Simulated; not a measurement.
# HoK3O8V2, a composed functional: a self-consistent calculation at fixed positions

Program: an electronic-structure code (development build), plane waves with its own PAW datasets. The cell is strained, with displaced atoms. It was generated, and needn't be a real material.

## Input

Lengths are in Å, energies in eV and positions fractional. Keys for the starting density, mixing and convergence are left out.

```yaml
crystal:
  lattice:
    - [5.90404296, 0.01162587, -0.03567178]
    - [-2.94195317, 5.08048746, 0.0141781]
    - [-0.0461864, -0.00546861, 7.60680816]
  atoms:
    - { symbol: Ho, position: [0.99722201, 0.00024225, 0.50218425] }
    - { symbol: K, position: [0.65983093, 0.33946202, 0.69733178] }
    - { symbol: K, position: [0.3368544, 0.66670005, 0.29667359] }
    - { symbol: O, position: [0.67309175, 0.33358968, 0.04362579] }
    - { symbol: O, position: [0.33451309, 0.66827285, 0.96178917] }
    - { symbol: V, position: [0.66915075, 0.33671608, 0.25001316] }
    - { symbol: V, position: [0.33459193, 0.66642456, 0.74470824] }
    - { symbol: K, position: [0.99961733, 0.99456544, 0.00675547] }
    - { symbol: O, position: [0.17302502, 0.35339886, 0.67775662] }
    - { symbol: O, position: [0.65628052, 0.82726052, 0.66496334] }
    - { symbol: O, position: [0.1838564, 0.83590242, 0.66992642] }
    - { symbol: O, position: [0.34669087, 0.17778471, 0.32976484] }
    - { symbol: O, position: [0.82734861, 0.65401408, 0.32500809] }
    - { symbol: O, position: [0.83543094, 0.17974926, 0.32504298] }
kpoints:
  mp_grid: { grid: [4, 4, 3], shift: [0.5, 0.0, 0.0] }
magnetization:
  spin_polarized: false
scf:
  occupations: { method: gaussian, width: 0.0199 }
  lower_state_search: "off"
hamiltonian:
  pseudopotentials: { kind: paw }
  xc: { exchange: { slater: 0.81, pbe: 0.19 }, correlation: lda }
basis:
  ecutwfc: 420
```

## Result

- Free energy: -25914.8640 eV per cell, -1851.0617 eV per atom (its zero depends on the PAW datasets)
- Energy extrapolated to zero smearing: -25914.8498 eV per cell
- Valence electrons: 122
- k-points at the start of the run: 24
- Spin: not polarised

Electrons near each atom are the smooth valence density's integral over a sphere (radii in Å: Ho 1.40, K 1.40, O 0.95, V 1.40). The spheres may overlap, only waves up to 11 Å⁻¹ are summed, and the values aren't ionic charges.

| Atom | Electrons |
|---|---|
| Ho 1 | 19.21 |
| K 2 | 7.85 |
| K 3 | 7.86 |
| O 4 | 5.78 |
| O 5 | 5.68 |
| V 6 | 15.23 |
| V 7 | 15.06 |
| K 8 | 7.79 |
| O 9 | 5.75 |
| O 10 | 5.71 |
| O 11 | 5.72 |
| O 12 | 5.68 |
| O 13 | 5.73 |
| O 14 | 5.71 |

Long-wave Fourier components of the smooth valence density, as the integral over the cell of the density times exp(-iG·r), in electrons:

| h k l | d, Å | Re | Im |
|---|---|---|---|
| 0 0 1 | 7.606 | -21.6 | -0.54 |
| 1 0 0 | 5.115 | 5.02 | 0.22 |
| 1 -1 0 | 5.097 | 5.74 | 0.27 |
| 0 1 0 | 5.086 | 4.55 | 0.33 |
| 1 0 -1 | 4.267 | -32.4 | 0.65 |
| 1 -1 -1 | 4.254 | 2.50 | -0.57 |
| 0 1 -1 | 4.231 | 3.02 | -0.36 |
| 0 1 1 | 4.225 | -32.4 | 0.28 |
| 1 0 1 | 4.223 | 4.15 | -0.77 |
| 1 -1 1 | 4.215 | -32.5 | -0.25 |
| 0 0 2 | 3.803 | -15.3 | -2.44 |
| 1 0 -2 | 3.068 | 23.3 | 0.44 |
| 1 -1 -2 | 3.063 | 26.4 | 0.08 |
| 0 1 -2 | 3.048 | 27.0 | 1.22 |

This state isn't known to be the ground state. Spin polarisation was switched off, and a magnetic state may lie much lower.
